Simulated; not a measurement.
# Ca2Mo2O8, r2SCAN: a self-consistent calculation at fixed positions

Program: an electronic-structure code (development build), plane waves with its own PAW datasets. The cell is strained, with displaced atoms. It was generated, and needn't be a real material.

## Input

Lengths are in Å, energies in eV and positions fractional. Keys for the starting density, mixing and convergence are left out.

```yaml
crystal:
  lattice:
    - [-2.57074676, 5.40660613, 2.40659586]
    - [2.48016572, -5.55543395, 2.71545692]
    - [2.50942745, 5.52676706, -2.7213874]
  atoms:
    - { symbol: Ca, position: [0.6013783, 0.24629129, 0.86509385] }
    - { symbol: Ca, position: [0.3774488, 0.75909608, 0.15303777] }
    - { symbol: Mo, position: [0.1140667, 0.24984947, 0.37203652] }
    - { symbol: Mo, position: [0.88390852, 0.74144024, 0.63070076] }
    - { symbol: O, position: [0.1669073, 0.09898016, 0.85549523] }
    - { symbol: O, position: [0.74004067, 0.39165236, 0.56430123] }
    - { symbol: O, position: [0.82512957, 0.90484307, 0.13809186] }
    - { symbol: O, position: [0.26878495, 0.62900858, 0.43136594] }
    - { symbol: O, position: [0.02842334, 0.32481184, 0.74855458] }
    - { symbol: O, position: [0.41835581, 0.18060237, 0.21572794] }
    - { symbol: O, position: [0.96508166, 0.68206176, 0.28607233] }
    - { symbol: O, position: [0.59065823, 0.79774267, 0.76809945] }
kpoints:
  mp_grid: { grid: [4, 5, 4], shift: [0.0, 0.0, 0.0] }
magnetization:
  spin_polarized: false
scf:
  occupations: { method: tetrahedron }
  lower_state_search: "off"
hamiltonian:
  pseudopotentials: { kind: paw }
  xc: r2scan
basis:
  ecutwfc: 500
```

## Result

- Free energy: -18129.8707 eV per cell, -1510.8226 eV per atom (its zero depends on the PAW datasets)
- Valence electrons: 96
- k-points at the start of the run: 42
- Spin: not polarised

Electrons near each atom are the smooth valence density's integral over a sphere (radii in Å: Ca 1.40, Mo 1.40, O 0.95). The spheres may overlap, only waves up to 11 Å⁻¹ are summed, and the values aren't ionic charges.

| Atom | Electrons |
|---|---|
| Ca 1 | 8.63 |
| Ca 2 | 8.72 |
| Mo 3 | 14.56 |
| Mo 4 | 15.99 |
| O 5 | 6.31 |
| O 6 | 6.23 |
| O 7 | 6.17 |
| O 8 | 5.92 |
| O 9 | 5.63 |
| O 10 | 5.65 |
| O 11 | 5.72 |
| O 12 | 5.70 |

Long-wave Fourier components of the smooth valence density, as its integral over the cell times exp(-iG·r), in electrons:

| h k l | d, Å | Re | Im |
|---|---|---|---|
| 1 -1 1 | 5.460 | 3.60 | 2.31 |
| 0 1 -1 | 4.739 | 10.6 | -0.96 |
| 1 -1 0 | 4.559 | 5.24 | -1.28 |
| 1 0 0 | 4.533 | 9.51 | -0.05 |
| 0 0 1 | 4.516 | -7.43 | -0.13 |
| 1 0 -1 | 3.607 | 1.54 | -0.91 |
| 0 1 0 | 3.537 | 0.14 | 0.77 |
| 0 1 -2 | 3.054 | -27.5 | -0.32 |
| 1 -2 2 | 3.050 | -2.48 | 0.92 |
| 1 -2 1 | 3.037 | 28.7 | -1.27 |
| 2 -1 0 | 2.966 | 27.1 | 2.17 |
| 2 -2 1 | 2.958 | 11.4 | -0.40 |
| 1 -1 2 | 2.923 | -8.81 | -1.03 |
| 1 0 1 | 2.905 | -24.6 | 0.10 |

This state isn't known to be the ground state.
